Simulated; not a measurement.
# CH2F2, PBE: a self-consistent calculation at fixed positions

Program: an electronic-structure code (development build), plane waves with its own PAW datasets. The system is an isolated atom, molecule or cluster in a periodic box.

## Input

Lengths are in Å, energies in eV and positions fractional. Keys for the starting density, mixing and convergence are left out.

```yaml
crystal:
  lattice:
    - [11.412556, 0.0, 0.0]
    - [0.0, 11.322965, 0.0]
    - [0.0, 0.0, 11.728716]
  atoms:
    - { symbol: C, position: [0.492281055, 0.50980779, 0.511751064] }
    - { symbol: H, position: [0.429421078, 0.556852022, 0.505985818] }
    - { symbol: H, position: [0.4789207, 0.432818821, 0.553485344] }
    - { symbol: F, position: [0.570578922, 0.567181179, 0.582154411] }
    - { symbol: F, position: [0.553517726, 0.492584227, 0.417845589] }
kpoints:
  mp_grid: { grid: [1, 1, 1], shift: [0.0, 0.0, 0.0] }
magnetization:
  spin_polarized: false
scf:
  occupations: { method: gaussian, width: 0.0844 }
  lower_state_search: "off"
hamiltonian:
  pseudopotentials: { kind: paw }
  xc: pbe
basis:
  ecutwfc: 420
```

## Result

- Free energy: -1897.4179 eV per cell, -379.4836 eV per atom (its zero depends on the PAW datasets)
- Energy extrapolated to zero smearing: -1897.4179 eV per cell
- Valence electrons: 20
- k-points at the start of the run: 1
- Spin: not polarised

Electrons near each atom are the smooth valence density's integral over a sphere (radii in Å: C 1.06, H 0.66, F 0.96). The spheres may overlap, only waves up to 11 Å⁻¹ are summed, and the values aren't ionic charges.

| Atom | Electrons |
|---|---|
| C 1 | 5.61 |
| H 2 | 1.19 |
| H 3 | 1.01 |
| F 4 | 6.83 |
| F 5 | 6.88 |

Long-wave Fourier components of the smooth valence density, as its integral over the cell times exp(-iG·r), in electrons:

| h k l | d, Å | Re | Im |
|---|---|---|---|
| 0 0 1 | 11.729 | -17.6 | 0.62 |
| 1 0 0 | 11.413 | -18.3 | 4.67 |
| 0 1 0 | 11.323 | -18.7 | 2.73 |
| 1 0 1 | 8.179 | 15.9 | -4.36 |
| 1 0 -1 | 8.179 | 16.4 | -3.45 |
| 0 1 1 | 8.146 | 15.0 | -2.64 |
| 0 1 -1 | 8.146 | 18.0 | -2.08 |
| 1 1 0 | 8.038 | 16.1 | -6.73 |
| 1 -1 0 | 8.038 | 18.2 | -1.96 |
| 1 1 1 | 6.630 | -12.8 | 5.19 |
| 1 1 -1 | 6.630 | -15.8 | 6.19 |
| 1 -1 1 | 6.630 | -17.2 | 2.37 |
| 1 -1 -1 | 6.630 | -14.9 | 0.76 |
| 0 0 2 | 5.864 | 11.5 | -1.10 |

This state isn't known to be the ground state.
